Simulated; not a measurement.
# Cd2As2Se4, r2SCAN with spin-orbit coupling: a self-consistent calculation at fixed positions

Program: an electronic-structure code (development build), plane waves with its own PAW datasets. The cell is a known structure type with other elements put in, then strained and with its atoms displaced. It was generated, and needn't be a real material.

## Input

Lengths are in Å, energies in eV and positions fractional. Keys for the starting density, mixing and convergence are left out.

```yaml
crystal:
  lattice:
    - [-0.00068, 5.962391, -0.008518]
    - [5.949819, -0.00068, 0.003924]
    - [2.97072, 2.989213, -5.86265]
  atoms:
    - { symbol: Cd, position: [0.011514, 0.007351, 0.993044] }
    - { symbol: Cd, position: [0.707428, 0.213405, 0.509386] }
    - { symbol: As, position: [0.490424, 0.506476, 0.985116] }
    - { symbol: As, position: [0.254475, 0.793761, 0.494308] }
    - { symbol: Se, position: [0.362815, 0.377878, 0.746881] }
    - { symbol: Se, position: [0.633902, 0.119102, 0.250184] }
    - { symbol: Se, position: [0.885851, 0.835698, 0.761845] }
    - { symbol: Se, position: [0.165612, 0.621488, 0.229465] }
kpoints:
  mp_grid: { grid: [4, 4, 3], shift: [0.5, 0.0, 0.5] }
magnetization:
  noncollinear: true
  spin_orbit: true
scf:
  occupations: { method: fermi_dirac }
hamiltonian:
  pseudopotentials: { kind: paw_fr }
  xc: r2scan
basis:
  ecutwfc: 500
```

## Result

- Free energy: -48141.8092 eV per cell, -6017.7261 eV per atom (its zero depends on the PAW datasets)
- Energy extrapolated to zero smearing: -48141.7483 eV per cell
- Valence electrons: 134
- k-points at the start of the run: 24
- Spin: spinor wavefunctions, with every site's spin moment under 0.01 μB

Electrons near each atom are the smooth valence density's integral over a sphere (radii in Å: Cd 1.40, As 1.40, Se 1.40). The spheres may overlap, only waves up to 11 Å⁻¹ are summed, and the values aren't ionic charges.

| Atom | Electrons |
|---|---|
| Cd 1 | 18.86 |
| Cd 2 | 18.79 |
| As 3 | 14.03 |
| As 4 | 14.02 |
| Se 5 | 15.16 |
| Se 6 | 15.28 |
| Se 7 | 15.19 |
| Se 8 | 15.09 |

Long-wave Fourier components of the smooth valence density, as its integral over the cell times exp(-iG·r), in electrons:

| h k l | d, Å | Re | Im |
|---|---|---|---|
| 0 0 1 | 5.860 | 2.56 | 2.63 |
| 1 0 1 | 5.320 | 9.81 | -3.48 |
| 0 1 0 | 5.308 | 9.09 | -2.24 |
| 1 0 0 | 5.308 | -1.37 | -1.38 |
| 0 1 1 | 5.303 | -4.37 | 2.97 |
| 1 -1 0 | 4.212 | 0.11 | -0.77 |
| 1 1 1 | 4.211 | 1.87 | -7.47 |
| 1 -1 1 | 3.425 | 56.0 | 51.0 |
| 1 1 2 | 3.421 | 50.6 | -42.3 |
| 1 1 0 | 3.418 | 48.4 | 48.8 |
| 1 -1 -1 | 3.416 | 42.6 | -43.0 |
| 1 0 2 | 3.272 | -0.75 | 3.50 |
| 0 1 -1 | 3.268 | -2.22 | 8.15 |
| 0 1 2 | 3.264 | 9.73 | -3.04 |

This state isn't known to be the ground state.
